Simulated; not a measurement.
# PGe, BLYP: a self-consistent calculation at fixed positions

Program: an electronic-structure code (development build), plane waves with its own PAW datasets. The cell is a known structure type with other elements put in, at an estimated volume, with no exact symmetry. It was generated, and needn't be a real material.

## Input

Lengths are in Å, energies in eV and positions fractional. Keys for the starting density, mixing and convergence are left out.

```yaml
crystal:
  lattice:
    - [0.01112107, 2.64762795, 2.6151423]
    - [2.60858146, 0.02200271, 2.60426066]
    - [2.62357288, 2.65173774, 0.00701027]
  atoms:
    - { symbol: P, position: [0.24931, 0.251849, 0.241409] }
    - { symbol: Ge, position: [0.987771, 0.032623, 0.970295] }
kpoints:
  mp_grid: { grid: [6, 6, 6], shift: [0.5, 0.0, 0.0] }
magnetization:
  spin_polarized: false
scf:
  occupations: { method: fermi_dirac }
  lower_state_search: "off"
hamiltonian:
  pseudopotentials: { kind: paw }
  xc: blyp
basis:
  ecutwfc: 420
```

## Result

- Free energy: -5063.5494 eV per cell, -2531.7747 eV per atom (its zero depends on the PAW datasets)
- Energy extrapolated to zero smearing: -5063.5249 eV per cell
- Valence electrons: 19
- k-points at the start of the run: 108
- Spin: not polarised

Electrons near each atom are the smooth valence density's integral over a sphere (radii in Å: P 1.39, Ge 1.40). The spheres may overlap, only waves up to 11 Å⁻¹ are summed, and the values aren't ionic charges.

| Atom | Electrons |
|---|---|
| P 1 | 4.98 |
| Ge 2 | 13.56 |

Long-wave Fourier components of the smooth valence density, as its integral over the cell times exp(-iG·r), in electrons:

| h k l | d, Å | Re | Im |
|---|---|---|---|
| 1 1 1 | 3.039 | 9.64 | 2.44 |
| 0 0 1 | 3.028 | 9.65 | -0.06 |
| 1 0 0 | 3.022 | 9.71 | -1.12 |
| 0 1 0 | 3.005 | 9.47 | -3.80 |
| 1 0 1 | 2.639 | 7.34 | 2.26 |
| 0 1 1 | 2.610 | 7.63 | -0.22 |
| 1 1 0 | 2.606 | 7.56 | -1.14 |
| 1 1 2 | 1.865 | 6.87 | 1.69 |
| 2 1 1 | 1.861 | 6.99 | 0.94 |
| 0 1 -1 | 1.848 | 6.47 | -2.62 |
| 1 -1 0 | 1.847 | 6.70 | 1.90 |
| 1 0 -1 | 1.846 | 6.92 | -0.75 |
| 1 2 1 | 1.843 | 6.89 | -0.99 |
| 2 1 2 | 1.595 | 5.57 | 2.04 |

This state isn't known to be the ground state.
